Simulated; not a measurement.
# Er2O2Br2, PBE with spin-orbit coupling: a self-consistent calculation at fixed positions

Program: an electronic-structure code (development build), plane waves with its own PAW datasets. The cell is a known structure type with other elements put in, at an estimated volume. It was generated, and needn't be a real material.

## Input

Lengths are in Å, energies in eV and positions fractional. Keys for the starting density, mixing and convergence are left out.

```yaml
crystal:
  lattice:
    - [3.97652, 0.0, 0.0]
    - [0.0, 3.97652, 0.0]
    - [0.0, 0.0, 7.542222]
  atoms:
    - { symbol: Er, position: [0.0, 0.5, 0.16], spin: 3, spin_axis: [1.0, 0.0, 0.0] }
    - { symbol: Er, position: [0.5, 0.0, 0.84], spin: 3, spin_axis: [1.0, 0.0, 0.0] }
    - { symbol: O, position: [0.0, 0.0, 0.0] }
    - { symbol: O, position: [0.5, 0.5, 0.0] }
    - { symbol: Br, position: [0.0, 0.5, 0.64] }
    - { symbol: Br, position: [0.5, 0.0, 0.36] }
kpoints:
  mp_grid: { grid: [5, 5, 3], shift: [0.0, 0.0, 0.5] }
magnetization:
  noncollinear: true
  spin_orbit: true
scf:
  occupations: { method: fermi_dirac }
hamiltonian:
  pseudopotentials: { kind: paw_fr }
  xc: pbe
basis:
  ecutwfc: 420
```

## Result

- Free energy: -30915.5576 eV per cell, -5152.5929 eV per atom (its zero depends on the PAW datasets)
- Energy extrapolated to zero smearing: -30915.5359 eV per cell
- Valence electrons: 70
- k-points at the start of the run: 75 (the crystal's symmetry wasn't imposed)
- Spin: spinor wavefunctions
- Total spin moment of the cell: about (5.3, 0.0, 0.0) μB

Electrons near each atom are the smooth valence density's integral over a sphere (radii in Å: Er 1.40, O 0.95, Br 1.40). The spheres may overlap, only waves up to 11 Å⁻¹ are summed, and the values aren't ionic charges. The spin moments are the program's own, under a smooth weight round each atom that overlaps its neighbours', so an atom can show some of a neighbour's spin and they needn't add up to the total.

| Atom | Electrons | Spin moment (x, y, z), μB |
|---|---|---|
| Er 1 | 19.80 | 2.46, 0.00, 0.00 |
| Er 2 | 19.80 | 2.46, 0.00, 0.00 |
| O 3 | 5.67 | 0.14, 0.00, 0.00 |
| O 4 | 5.67 | 0.14, 0.00, 0.00 |
| Br 5 | 6.10 | 0.02, 0.00, 0.00 |
| Br 6 | 6.10 | 0.02, 0.00, 0.00 |

Long-wave Fourier components of the smooth valence density, as its integral over the cell times exp(-iG·r), in electrons:

| h k l | d, Å | Re | Im |
|---|---|---|---|
| 0 0 1 | 7.542 | 25.4 | 0.00 |
| 0 0 2 | 3.771 | -5.09 | 0.00 |
| 0 1 1 | 3.518 | 0.01 | 20.9 |
| 0 1 -1 | 3.518 | -0.01 | -20.9 |
| 1 0 1 | 3.518 | 0.00 | -20.9 |
| 1 0 -1 | 3.518 | 0.00 | 20.9 |
| 1 1 0 | 2.812 | -23.9 | 0.02 |
| 1 -1 0 | 2.812 | -23.9 | -0.02 |
| 0 1 2 | 2.736 | 0.01 | 29.2 |
| 0 1 -2 | 2.736 | -0.01 | -29.2 |
| 1 0 2 | 2.736 | 0.00 | -29.2 |
| 1 0 -2 | 2.736 | 0.00 | 29.2 |
| 1 1 1 | 2.635 | -3.07 | 0.01 |
| 1 1 -1 | 2.635 | -3.07 | 0.01 |

This state isn't known to be the ground state. An open f shell has many self-consistent states, and a run often ends in a higher one.
